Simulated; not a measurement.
# Hf8, PBE: a self-consistent calculation at fixed positions

Program: an electronic-structure code (development build), plane waves with its own PAW datasets. The cell is strained, with displaced atoms. It was generated, and needn't be a real material.

## Input

Lengths are in Å, energies in eV and positions fractional. Keys for the starting density, mixing and convergence are left out.

```yaml
crystal:
  lattice:
    - [-4.473188, 2.194776, 2.161732]
    - [2.268456, -2.111648, 4.304061]
    - [4.554, 4.447579, 0.103598]
  atoms:
    - { symbol: Hf, position: [0.997284, 0.972414, 0.993857] }
    - { symbol: Hf, position: [0.96019, 0.971685, 0.519913] }
    - { symbol: Hf, position: [0.989379, 0.476829, 0.755263] }
    - { symbol: Hf, position: [0.00474, 0.482468, 0.267083] }
    - { symbol: Hf, position: [0.48416, 0.710475, 0.11509] }
    - { symbol: Hf, position: [0.464763, 0.765847, 0.618288] }
    - { symbol: Hf, position: [0.50774, 0.233707, 0.375518] }
    - { symbol: Hf, position: [0.484984, 0.265734, 0.861225] }
kpoints:
  mp_grid: { grid: [4, 4, 3], shift: [0.5, 0.0, 0.0] }
magnetization:
  spin_polarized: false
scf:
  occupations: { method: fermi_dirac }
  lower_state_search: "off"
hamiltonian:
  pseudopotentials: { kind: paw }
  xc: pbe
basis:
  ecutwfc: 420
```

## Result

- Free energy: -125769.7828 eV per cell, -15721.2228 eV per atom (its zero depends on the PAW datasets)
- Energy extrapolated to zero smearing: -125769.5953 eV per cell
- Valence electrons: 208
- k-points at the start of the run: 24
- Spin: not polarised

Electrons near each atom are the smooth valence density's integral over a sphere (radii in Å: Hf 1.40). The spheres may overlap, only waves up to 11 Å⁻¹ are summed, and the values aren't ionic charges.

| Atom | Electrons |
|---|---|
| Hf 1 | 24.05 |
| Hf 2 | 24.14 |
| Hf 3 | 24.15 |
| Hf 4 | 24.07 |
| Hf 5 | 24.10 |
| Hf 6 | 24.15 |
| Hf 7 | 24.11 |
| Hf 8 | 24.09 |

Long-wave Fourier components of the smooth valence density, as its integral over the cell times exp(-iG·r), in electrons:

| h k l | d, Å | Re | Im |
|---|---|---|---|
| 0 0 1 | 6.072 | -2.81 | 5.70 |
| 0 1 0 | 5.206 | -3.54 | 1.56 |
| 1 0 0 | 5.090 | 0.02 | -1.41 |
| 1 0 -1 | 4.641 | -1.26 | -7.27 |
| 1 -1 0 | 4.035 | -2.62 | 2.11 |
| 0 1 -1 | 3.986 | -7.12 | -3.66 |
| 0 1 1 | 3.919 | -5.62 | 6.19 |
| 1 -1 -1 | 3.771 | 10.4 | -4.38 |
| 1 0 1 | 3.429 | 1.26 | -2.41 |
| 1 1 0 | 3.341 | 6.18 | 7.10 |
| 1 1 -1 | 3.222 | 5.47 | -5.85 |
| 1 -1 1 | 3.061 | 13.5 | -0.57 |
| 1 0 -2 | 3.036 | 2.34 | 1.91 |
| 0 0 2 | 3.036 | 0.59 | 1.83 |

This state isn't known to be the ground state.
